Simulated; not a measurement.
# As2Cd2Y, PBEsol: a self-consistent calculation at fixed positions

Program: an electronic-structure code (development build), plane waves with its own PAW datasets. The cell is a known structure type with other elements put in, then strained and with its atoms displaced. It was generated, and needn't be a real material.

## Input

Lengths are in Å, energies in eV and positions fractional. Keys for the starting density, mixing and convergence are left out.

```yaml
crystal:
  lattice:
    - [4.398179, 0.014983, 0.105242]
    - [-2.186114, 3.681107, -0.054167]
    - [0.172183, -0.00292, 7.487587]
  atoms:
    - { symbol: As, position: [0.320965, 0.632292, 0.245493] }
    - { symbol: As, position: [0.690681, 0.32572, 0.772195] }
    - { symbol: Cd, position: [0.325051, 0.670185, 0.627102] }
    - { symbol: Cd, position: [0.658166, 0.321962, 0.360415] }
    - { symbol: "Y", position: [0.998554, 0.016963, 0.999409] }
kpoints:
  mp_grid: { grid: [5, 5, 3], shift: [0.0, 0.0, 0.5] }
magnetization:
  spin_polarized: false
scf:
  occupations: { method: fermi_dirac }
  lower_state_search: "off"
hamiltonian:
  pseudopotentials: { kind: paw }
  xc: pbesol
basis:
  ecutwfc: 420
```

## Result

- Free energy: -29791.4970 eV per cell, -5958.2994 eV per atom (its zero depends on the PAW datasets)
- Energy extrapolated to zero smearing: -29791.4530 eV per cell
- Valence electrons: 81
- k-points at the start of the run: 38
- Spin: not polarised

Electrons near each atom are the smooth valence density's integral over a sphere (radii in Å: As 1.40, Cd 1.40, Y 1.40). The spheres may overlap, only waves up to 11 Å⁻¹ are summed, and the values aren't ionic charges.

| Atom | Electrons |
|---|---|
| As 1 | 14.16 |
| As 2 | 14.13 |
| Cd 3 | 18.76 |
| Cd 4 | 18.81 |
| Y 5 | 8.79 |

Long-wave Fourier components of the smooth valence density, as its integral over the cell times exp(-iG·r), in electrons:

| h k l | d, Å | Re | Im |
|---|---|---|---|
| 0 0 1 | 7.481 | -13.0 | -1.06 |
| 1 0 0 | 3.787 | -17.9 | -0.39 |
| 1 -1 0 | 3.764 | -21.9 | 2.34 |
| 0 0 2 | 3.741 | -19.1 | 2.32 |
| 0 1 0 | 3.688 | -20.4 | -2.76 |
| 1 0 1 | 3.434 | 13.7 | 4.62 |
| 1 -1 1 | 3.419 | 15.3 | -3.69 |
| 1 0 -1 | 3.326 | 15.9 | 0.28 |
| 0 1 -1 | 3.310 | 15.1 | -4.53 |
| 1 -1 -1 | 3.309 | 14.9 | 2.51 |
| 0 1 1 | 3.307 | 12.1 | 0.01 |
| 1 0 2 | 2.716 | -11.0 | -3.23 |
| 1 -1 2 | 2.709 | 38.6 | -0.49 |
| 0 1 -2 | 2.628 | -8.37 | 2.45 |

This state isn't known to be the ground state.
